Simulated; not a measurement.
# Fe2C2F6, r2SCAN: a self-consistent calculation at fixed positions

Program: an electronic-structure code (development build), plane waves with its own PAW datasets. The cell is a known structure type with other elements put in, at an estimated volume. It was generated, and needn't be a real material.

## Input

Lengths are in Å, energies in eV and positions fractional. Keys for the starting density, mixing and convergence are left out.

```yaml
crystal:
  lattice:
    - [2.33016787, 4.03596712, 0.0]
    - [-2.33016787, 4.03596712, 0.0]
    - [0.0, -2.69064408, 4.45878478]
  atoms:
    - { symbol: Fe, position: [0.0, 0.0, 0.0] }
    - { symbol: Fe, position: [0.5, 0.5, 0.5] }
    - { symbol: C, position: [0.25, 0.25, 0.75] }
    - { symbol: C, position: [0.75, 0.75, 0.25] }
    - { symbol: F, position: [0.5396, 0.9604, 0.75] }
    - { symbol: F, position: [0.25, 0.5396, 0.75] }
    - { symbol: F, position: [0.9604, 0.25, 0.75] }
    - { symbol: F, position: [0.4604, 0.0396, 0.25] }
    - { symbol: F, position: [0.75, 0.4604, 0.25] }
    - { symbol: F, position: [0.0396, 0.75, 0.25] }
kpoints:
  mp_grid: { grid: [5, 5, 4], shift: [0.5, 0.5, 0.0] }
magnetization:
  spin_polarized: false
scf:
  occupations: { method: fermi_dirac }
  lower_state_search: "off"
hamiltonian:
  pseudopotentials: { kind: paw }
  xc: r2scan
basis:
  ecutwfc: 500
```

## Result

- Free energy: -14307.2600 eV per cell, -1430.7260 eV per atom (its zero depends on the PAW datasets)
- Energy extrapolated to zero smearing: -14307.1467 eV per cell
- Valence electrons: 82
- k-points at the start of the run: 33
- Spin: not polarised

Electrons near each atom are the smooth valence density's integral over a sphere (radii in Å: Fe 1.40, C 1.06, F 0.96). The spheres may overlap, only waves up to 11 Å⁻¹ are summed, and the values aren't ionic charges.

| Atom | Electrons |
|---|---|
| Fe 1 | 16.12 |
| Fe 2 | 16.12 |
| C 3 | 5.50 |
| C 4 | 5.50 |
| F 5 | 6.95 |
| F 6 | 6.95 |
| F 7 | 6.95 |
| F 8 | 6.95 |
| F 9 | 6.95 |
| F 10 | 6.95 |

Long-wave Fourier components of the smooth valence density, as its integral over the cell times exp(-iG·r), in electrons:

| h k l | d, Å | Re | Im |
|---|---|---|---|
| 0 1 -1 | 3.455 | 13.9 | 0.00 |
| 1 1 0 | 3.455 | 13.9 | 0.00 |
| 1 0 -1 | 3.455 | 13.9 | 0.00 |
| 0 1 1 | 2.575 | 29.2 | 0.00 |
| 1 0 1 | 2.575 | 29.2 | 0.00 |
| 1 1 -2 | 2.575 | 29.2 | 0.00 |
| 1 2 -1 | 2.330 | 10.6 | 0.00 |
| 1 -1 0 | 2.330 | 10.6 | 0.00 |
| 2 1 -1 | 2.330 | 10.6 | 0.00 |
| 0 0 2 | 2.229 | -9.32 | 0.00 |
| 1 2 0 | 2.065 | -19.8 | 0.00 |
| 1 2 -2 | 2.065 | 19.8 | 0.00 |
| 1 -1 1 | 2.065 | -19.8 | 0.00 |
| 1 -1 -1 | 2.065 | 19.8 | 0.00 |

This state isn't known to be the ground state.
